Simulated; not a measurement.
# Pb2RbH6Na7, r2SCAN: a self-consistent calculation at fixed positions

Program: an electronic-structure code (development build), plane waves with its own PAW datasets. The cell is a known structure type with other elements put in, then strained and with its atoms displaced. It was generated, and needn't be a real material.

## Input

Lengths are in Å, energies in eV and positions fractional. Keys for the starting density, mixing and convergence are left out.

```yaml
crystal:
  lattice:
    - [-0.046019, 4.560252, -0.007677]
    - [5.831475, -2.337161, -0.021521]
    - [0.258498, 0.016757, -11.558524]
  atoms:
    - { symbol: Pb, position: [0.589229, 0.195814, 0.760843] }
    - { symbol: Pb, position: [0.411428, 0.828416, 0.245049] }
    - { symbol: Rb, position: [0.941467, 0.987496, 0.000286] }
    - { symbol: H, position: [0.703795, 0.359475, 0.598984] }
    - { symbol: H, position: [0.306786, 0.656014, 0.394863] }
    - { symbol: H, position: [0.338526, 0.644357, 0.114402] }
    - { symbol: H, position: [0.692294, 0.34695, 0.86709] }
    - { symbol: Na, position: [0.298383, 0.553499, 0.901471] }
    - { symbol: Na, position: [0.749259, 0.470687, 0.099611] }
    - { symbol: Na, position: [0.488194, 0.987763, 0.519653] }
    - { symbol: Na, position: [0.848381, 0.691406, 0.716697] }
    - { symbol: Na, position: [0.127203, 0.279168, 0.273272] }
    - { symbol: H, position: [0.434995, 0.855952, 0.717932] }
    - { symbol: H, position: [0.587737, 0.14831, 0.260185] }
    - { symbol: Na, position: [0.222036, 0.453944, 0.609937] }
    - { symbol: Na, position: [0.770869, 0.564402, 0.408737] }
kpoints:
  mp_grid: { grid: [4, 3, 2], shift: [0.5, 0.5, 0.0] }
magnetization:
  spin_polarized: false
scf:
  occupations: { method: fermi_dirac }
  lower_state_search: "off"
hamiltonian:
  pseudopotentials: { kind: paw }
  xc: r2scan
basis:
  ecutwfc: 500
```

## Result

- Free energy: -37630.5364 eV per cell, -2351.9085 eV per atom (its zero depends on the PAW datasets)
- Energy extrapolated to zero smearing: -37630.4502 eV per cell
- Valence electrons: 106
- k-points at the start of the run: 12
- Spin: not polarised

Electrons near each atom are the smooth valence density's integral over a sphere (radii in Å: Pb 1.40, Rb 1.40, H 0.66, Na 1.40). The spheres may overlap, only waves up to 11 Å⁻¹ are summed, and the values aren't ionic charges.

| Atom | Electrons |
|---|---|
| Pb 1 | 12.42 |
| Pb 2 | 12.26 |
| Rb 3 | 7.49 |
| H 4 | 0.62 |
| H 5 | 0.63 |
| H 6 | 0.64 |
| H 7 | 0.77 |
| Na 8 | 8.29 |
| Na 9 | 8.28 |
| Na 10 | 8.25 |
| Na 11 | 8.30 |
| Na 12 | 8.25 |
| H 13 | 0.61 |
| H 14 | 0.64 |
| Na 15 | 8.32 |
| Na 16 | 8.29 |

Long-wave Fourier components of the smooth valence density, as its integral over the cell times exp(-iG·r), in electrons:

| h k l | d, Å | Re | Im |
|---|---|---|---|
| 0 0 1 | 11.557 | -2.38 | 1.77 |
| 0 1 0 | 5.806 | -11.7 | 2.12 |
| 0 0 2 | 5.779 | -14.8 | -2.94 |
| 0 1 1 | 5.244 | 6.38 | -3.54 |
| 0 1 -1 | 5.133 | -7.20 | 1.76 |
| 1 -1 0 | 4.273 | -11.9 | 0.84 |
| 1 0 0 | 4.215 | -12.1 | 2.82 |
| 0 1 2 | 4.152 | -2.59 | 3.61 |
| 0 1 -2 | 4.042 | -0.53 | 3.44 |
| 1 -1 -1 | 4.017 | 0.58 | 2.61 |
| 1 -1 1 | 3.999 | 13.9 | 1.88 |
| 1 0 1 | 3.977 | 1.18 | -0.83 |
| 1 0 -1 | 3.944 | 11.6 | 4.59 |
| 0 0 3 | 3.852 | 3.61 | 2.61 |

This state isn't known to be the ground state.
